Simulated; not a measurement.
# CaZrB2O6, PBE: a self-consistent calculation at fixed positions

Program: an electronic-structure code (development build), plane waves with its own PAW datasets. The cell is a known structure type with other elements put in, then strained and with its atoms displaced. It was generated, and needn't be a real material.

## Input

Lengths are in Å, energies in eV and positions fractional. Keys for the starting density, mixing and convergence are left out.

```yaml
crystal:
  lattice:
    - [2.418181, 4.123029, 0.03236]
    - [-2.317094, 4.064667, -0.005012]
    - [-2.309556, 1.352852, 5.192956]
  atoms:
    - { symbol: Ca, position: [0.023038, 0.987507, 0.00691] }
    - { symbol: Zr, position: [0.478402, 0.995901, 0.507122] }
    - { symbol: B, position: [0.238936, 0.524165, 0.711235] }
    - { symbol: B, position: [0.757245, 0.48088, 0.274249] }
    - { symbol: O, position: [0.528776, 0.202597, 0.735431] }
    - { symbol: O, position: [0.285007, 0.760422, 0.726082] }
    - { symbol: O, position: [0.93765, 0.534781, 0.724465] }
    - { symbol: O, position: [0.507345, 0.767619, 0.281873] }
    - { symbol: O, position: [0.73842, 0.215057, 0.282417] }
    - { symbol: O, position: [0.066678, 0.443234, 0.294401] }
kpoints:
  mp_grid: { grid: [5, 5, 4], shift: [0.0, 0.5, 0.5] }
magnetization:
  spin_polarized: false
scf:
  occupations: { method: fermi_dirac }
  lower_state_search: "off"
hamiltonian:
  pseudopotentials: { kind: paw }
  xc: pbe
total_charge: -2
basis:
  ecutwfc: 420
```

## Result

- Free energy: -9702.2250 eV per cell, -970.2225 eV per atom (its zero depends on the PAW datasets)
- Energy extrapolated to zero smearing: -9702.1403 eV per cell
- Valence electrons: 66
- k-points at the start of the run: 50
- Spin: not polarised

Electrons near each atom are the smooth valence density's integral over a sphere (radii in Å: Ca 1.40, Zr 1.40, B 1.15, O 0.95). The spheres may overlap, only waves up to 11 Å⁻¹ are summed, and the values aren't ionic charges.

| Atom | Electrons |
|---|---|
| Ca 1 | 8.91 |
| Zr 2 | 11.58 |
| B 3 | 5.83 |
| B 4 | 6.31 |
| O 5 | 6.00 |
| O 6 | 6.18 |
| O 7 | 5.97 |
| O 8 | 6.12 |
| O 9 | 6.09 |
| O 10 | 6.04 |

Long-wave Fourier components of the smooth valence density, as its integral over the cell times exp(-iG·r), in electrons:

| h k l | d, Å | Re | Im |
|---|---|---|---|
| 0 0 1 | 5.207 | -8.07 | 0.31 |
| 1 0 0 | 4.021 | -2.96 | -0.86 |
| 1 1 0 | 3.953 | -2.30 | -2.22 |
| 0 1 1 | 3.915 | -1.95 | 0.26 |
| 1 1 1 | 3.635 | 5.42 | 0.58 |
| 1 0 -1 | 3.634 | 5.03 | 1.22 |
| 0 1 0 | 3.614 | 4.50 | 0.41 |
| 1 0 1 | 2.866 | 17.6 | -0.92 |
| 1 1 -1 | 2.816 | 18.7 | 1.16 |
| 0 1 2 | 2.798 | 19.3 | -0.50 |
| 0 0 2 | 2.603 | -14.6 | 1.10 |
| 1 1 2 | 2.491 | 2.50 | -1.47 |
| 0 1 -1 | 2.487 | 3.97 | 0.30 |
| 1 0 -2 | 2.474 | 4.01 | -2.30 |

This state isn't known to be the ground state.
